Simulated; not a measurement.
# Rh2MnSn, ωPBEh: a self-consistent calculation at fixed positions

Program: an electronic-structure code (development build), plane waves with its own PAW datasets. The cell is strained, with displaced atoms. It was generated, and needn't be a real material.

## Input

Lengths are in Å, energies in eV and positions fractional. Keys for the starting density, mixing and convergence are left out.

```yaml
crystal:
  lattice:
    - [-0.057385, 3.07501, 3.093594]
    - [3.013836, -0.03987, 3.07608]
    - [3.092073, 3.135733, -0.118108]
  atoms:
    - { symbol: Rh, position: [0.355926, 0.215153, 0.163855], spin: 1.0 }
    - { symbol: Rh, position: [0.793561, 0.705847, 0.727696], spin: 1.0 }
    - { symbol: Mn, position: [0.009412, 0.940405, 0.082719], spin: 4.5 }
    - { symbol: Sn, position: [0.512207, 0.455215, 0.490199], spin: 0.0 }
kpoints:
  mp_grid: { grid: [3, 3, 3], shift: [0, 0, 0] }
magnetization:
  spin_polarized: true
scf:
  occupations: { method: fermi_dirac }
hamiltonian:
  pseudopotentials: { kind: paw }
  xc: wpbeh
basis:
  ecutwfc: 420
```

## Result

The hybrid ran on the mesh above. Its free energy and density were then corrected to a 5×5×5 mesh, by adding the change that a PBE run showed between the two meshes.

- Free energy: -22730.7069 eV per cell, -5682.6767 eV per atom (its zero depends on the PAW datasets)
- Valence electrons: 63
- k-points at the start of the run: 14
- Spin: collinear
- Total spin moment of the cell: about 4.9 μB

Electrons near each atom are the smooth valence density's integral over a sphere (radii in Å: Rh 1.40, Mn 1.40, Sn 1.40). The spheres may overlap, only waves up to 11 Å⁻¹ are summed, and the values aren't ionic charges. The spin moments are the program's own, from other spheres that don't overlap.

| Atom | Electrons | Spin moment, μB |
|---|---|---|
| Rh 1 | 16.60 | 0.26 |
| Rh 2 | 16.51 | 0.31 |
| Mn 3 | 14.55 | 3.99 |
| Sn 4 | 12.61 | -0.03 |

Long-wave Fourier components of the smooth valence density, as its integral over the cell times exp(-iG·r), in electrons:

| h k l | d, Å | Re | Im |
|---|---|---|---|
| 0 0 1 | 3.697 | 5.21 | -4.67 |
| 1 0 0 | 3.604 | -2.22 | 2.23 |
| 0 1 0 | 3.575 | 0.95 | 1.40 |
| 1 1 1 | 3.516 | 2.77 | -4.65 |
| 1 1 0 | 3.140 | -2.85 | 9.88 |
| 1 0 1 | 3.124 | -4.79 | -3.08 |
| 0 1 1 | 3.079 | 0.24 | -10.8 |
| 0 1 -1 | 2.251 | 26.5 | 6.44 |
| 1 0 -1 | 2.248 | 23.5 | -7.64 |
| 1 1 2 | 2.199 | 25.2 | 3.12 |
| 1 -1 0 | 2.187 | 24.2 | -15.3 |
| 2 1 1 | 2.180 | 27.4 | -6.10 |
| 1 2 1 | 2.152 | 26.7 | 9.68 |
| 1 1 -1 | 1.931 | -4.47 | 7.46 |

This state isn't known to be the ground state.
